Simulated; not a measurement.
# VIr3, PBE: a self-consistent calculation at fixed positions

Program: an electronic-structure code (development build), plane waves with its own PAW datasets. The cell is strained, with displaced atoms. It was generated, and needn't be a real material.

## Input

Lengths are in Å, energies in eV and positions fractional. Keys for the starting density, mixing and convergence are left out.

```yaml
crystal:
  lattice:
    - [3.94719, 0.039505, 0.033321]
    - [0.039505, 3.891485, 0.02549]
    - [0.033321, 0.02549, 3.867207]
  atoms:
    - { symbol: V, position: [0.019738, 0.980659, 0.008348] }
    - { symbol: Ir, position: [0.007875, 0.501902, 0.510014] }
    - { symbol: Ir, position: [0.503877, 0.98877, 0.510759] }
    - { symbol: Ir, position: [0.504658, 0.492116, 0.987174] }
kpoints:
  mp_grid: { grid: [5, 5, 5], shift: [0.5, 0.0, 0.0] }
magnetization:
  spin_polarized: false
scf:
  occupations: { method: fermi_dirac }
  lower_state_search: "off"
hamiltonian:
  pseudopotentials: { kind: paw }
  xc: pbe
basis:
  ecutwfc: 420
```

## Result

- Free energy: -38720.0900 eV per cell, -9680.0225 eV per atom (its zero depends on the PAW datasets)
- Energy extrapolated to zero smearing: -38720.0479 eV per cell
- Valence electrons: 64
- k-points at the start of the run: 63
- Spin: not polarised

Electrons near each atom are the smooth valence density's integral over a sphere (radii in Å: V 1.40, Ir 1.40). The spheres may overlap, only waves up to 11 Å⁻¹ are summed, and the values aren't ionic charges.

| Atom | Electrons |
|---|---|
| V 1 | 12.29 |
| Ir 2 | 16.06 |
| Ir 3 | 16.06 |
| Ir 4 | 16.07 |

Long-wave Fourier components of the smooth valence density, as its integral over the cell times exp(-iG·r), in electrons:

| h k l | d, Å | Re | Im |
|---|---|---|---|
| 1 0 0 | 3.946 | -2.56 | -1.18 |
| 0 1 0 | 3.891 | -2.53 | 1.60 |
| 0 0 1 | 3.866 | -2.43 | 2.06 |
| 1 1 0 | 2.799 | -1.35 | 0.31 |
| 1 0 1 | 2.785 | -1.45 | -1.67 |
| 0 1 1 | 2.760 | -1.29 | -1.34 |
| 1 -1 0 | 2.743 | -1.51 | -1.42 |
| 1 0 -1 | 2.739 | -1.26 | 0.69 |
| 0 1 -1 | 2.725 | -1.31 | 0.84 |
| 1 1 1 | 2.290 | 27.6 | -0.68 |
| 1 1 -1 | 2.245 | 26.9 | 0.69 |
| 1 -1 1 | 2.240 | 26.4 | -3.65 |
| 1 -1 -1 | 2.235 | 26.5 | -2.32 |
| 2 0 0 | 1.973 | 21.9 | -2.49 |

This state isn't known to be the ground state.
